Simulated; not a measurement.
# Cu2Nb2O8, PBE: a self-consistent calculation at fixed positions

Program: an electronic-structure code (development build), plane waves with its own PAW datasets. The cell is a known structure type with other elements put in, then strained and with its atoms displaced. It was generated, and needn't be a real material.

## Input

Lengths are in Å, energies in eV and positions fractional. Keys for the starting density, mixing and convergence are left out.

```yaml
crystal:
  lattice:
    - [4.52503, 0.010414, -0.008872]
    - [0.717669, 5.937776, 0.010217]
    - [-0.209356, -0.107199, 4.833208]
  atoms:
    - { symbol: Cu, position: [0.502845, 0.663262, 0.234439] }
    - { symbol: Cu, position: [0.508352, 0.343754, 0.767951] }
    - { symbol: Nb, position: [0.013088, 0.166505, 0.268899] }
    - { symbol: Nb, position: [0.988181, 0.830626, 0.734149] }
    - { symbol: O, position: [0.244962, 0.351505, 0.415566] }
    - { symbol: O, position: [0.740099, 0.647321, 0.582203] }
    - { symbol: O, position: [0.222188, 0.877619, 0.431309] }
    - { symbol: O, position: [0.781301, 0.123498, 0.566876] }
    - { symbol: O, position: [0.722702, 0.384232, 0.101489] }
    - { symbol: O, position: [0.269209, 0.61527, 0.899026] }
    - { symbol: O, position: [0.787101, 0.903179, 0.050753] }
    - { symbol: O, position: [0.213686, 0.096883, 0.946036] }
kpoints:
  mp_grid: { grid: [4, 3, 4], shift: [0.5, 0.5, 0.0] }
magnetization:
  spin_polarized: false
scf:
  occupations: { method: fermi_dirac }
  lower_state_search: "off"
hamiltonian:
  pseudopotentials: { kind: paw }
  xc: pbe
basis:
  ecutwfc: 420
```

## Result

- Free energy: -26892.1985 eV per cell, -2241.0165 eV per atom (its zero depends on the PAW datasets)
- Energy extrapolated to zero smearing: -26892.0696 eV per cell
- Valence electrons: 112
- k-points at the start of the run: 24
- Spin: not polarised

Electrons near each atom are the smooth valence density's integral over a sphere (radii in Å: Cu 1.40, Nb 1.40, O 0.95). The spheres may overlap, only waves up to 11 Å⁻¹ are summed, and the values aren't ionic charges.

| Atom | Electrons |
|---|---|
| Cu 1 | 18.95 |
| Cu 2 | 18.94 |
| Nb 3 | 12.98 |
| Nb 4 | 12.85 |
| O 5 | 5.78 |
| O 6 | 5.75 |
| O 7 | 5.81 |
| O 8 | 5.82 |
| O 9 | 5.73 |
| O 10 | 5.74 |
| O 11 | 5.74 |
| O 12 | 5.71 |

Long-wave Fourier components of the smooth valence density, as its integral over the cell times exp(-iG·r), in electrons:

| h k l | d, Å | Re | Im |
|---|---|---|---|
| 0 1 0 | 5.935 | -6.10 | 0.43 |
| 0 0 1 | 4.833 | 1.16 | -0.05 |
| 1 0 0 | 4.487 | -11.8 | 1.00 |
| 1 1 0 | 3.808 | 28.4 | -1.27 |
| 0 1 -1 | 3.785 | -11.1 | 0.64 |
| 0 1 1 | 3.711 | 6.72 | -0.60 |
| 1 -1 0 | 3.387 | 28.5 | -0.07 |
| 1 0 -1 | 3.360 | -3.54 | 0.07 |
| 1 0 1 | 3.221 | -6.88 | 0.11 |
| 1 1 -1 | 3.065 | 39.2 | -0.52 |
| 0 2 0 | 2.967 | -17.0 | 0.39 |
| 1 1 1 | 2.922 | -32.4 | 2.11 |
| 1 -1 -1 | 2.801 | -29.5 | -0.28 |
| 1 -1 1 | 2.747 | 31.9 | -1.04 |

This state isn't known to be the ground state.
